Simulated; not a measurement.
# O4Ca2Mn2Cl2, PBE: a self-consistent calculation at fixed positions

Program: an electronic-structure code (development build), plane waves with its own PAW datasets. The cell is a known structure type with other elements put in, at an estimated volume. It was generated, and needn't be a real material.

## Input

Lengths are in Å, energies in eV and positions fractional. Keys for the starting density, mixing and convergence are left out.

```yaml
crystal:
  lattice:
    - [0.0, 3.908645, 0.0]
    - [5.104825, -1.954322, 0.0]
    - [2.081149, 0.0, -8.648663]
  atoms:
    - { symbol: O, position: [0.6815, 0.363, 0.9461] }
    - { symbol: O, position: [0.3185, 0.637, 0.0539] }
    - { symbol: Ca, position: [0.6079, 0.2158, 0.7065] }
    - { symbol: Ca, position: [0.3921, 0.7842, 0.2935] }
    - { symbol: Mn, position: [0.1372, 0.2744, 0.9999] }
    - { symbol: Mn, position: [0.8628, 0.7256, 0.0001] }
    - { symbol: Cl, position: [0.3354, 0.6708, 0.6245] }
    - { symbol: Cl, position: [0.6646, 0.3292, 0.3755] }
    - { symbol: O, position: [0.0253, 0.0506, 0.8367] }
    - { symbol: O, position: [0.9747, 0.9494, 0.1633] }
kpoints:
  mp_grid: { grid: [5, 4, 2], shift: [0.5, 0.0, 0.5] }
magnetization:
  spin_polarized: false
scf:
  occupations: { method: fermi_dirac }
  lower_state_search: "off"
hamiltonian:
  pseudopotentials: { kind: paw }
  xc: pbe
basis:
  ecutwfc: 420
```

## Result

- Free energy: -15868.7920 eV per cell, -1586.8792 eV per atom (its zero depends on the PAW datasets)
- Energy extrapolated to zero smearing: -15868.6167 eV per cell
- Valence electrons: 88
- k-points at the start of the run: 20
- Spin: not polarised

Electrons near each atom are the smooth valence density's integral over a sphere (radii in Å: O 0.95, Ca 1.40, Mn 1.40, Cl 1.28). The spheres may overlap, only waves up to 11 Å⁻¹ are summed, and the values aren't ionic charges.

| Atom | Electrons |
|---|---|
| O 1 | 5.62 |
| O 2 | 5.62 |
| Ca 3 | 8.45 |
| Ca 4 | 8.45 |
| Mn 5 | 14.83 |
| Mn 6 | 14.83 |
| Cl 7 | 6.23 |
| Cl 8 | 6.23 |
| O 9 | 5.64 |
| O 10 | 5.64 |

Long-wave Fourier components of the smooth valence density, as its integral over the cell times exp(-iG·r), in electrons:

| h k l | d, Å | Re | Im |
|---|---|---|---|
| 0 0 1 | 8.649 | 31.3 | 0.00 |
| 0 1 0 | 4.963 | -2.60 | 0.00 |
| 0 1 1 | 4.819 | 10.8 | 0.00 |
| 0 0 2 | 4.324 | 15.5 | 0.00 |
| 0 1 -1 | 3.926 | -14.4 | 0.00 |
| 0 1 2 | 3.720 | -6.42 | 0.00 |
| 1 0 0 | 3.637 | 5.89 | 0.00 |
| 1 -1 0 | 3.637 | 5.89 | 0.00 |
| 1 0 1 | 3.460 | 17.2 | 0.00 |
| 1 -1 -1 | 3.460 | 17.2 | 0.00 |
| 1 0 -1 | 3.254 | 24.6 | 0.00 |
| 1 -1 1 | 3.254 | 24.6 | 0.00 |
| 0 1 -2 | 2.938 | -20.8 | 0.00 |
| 1 0 2 | 2.909 | 7.44 | 0.00 |

This state isn't known to be the ground state.
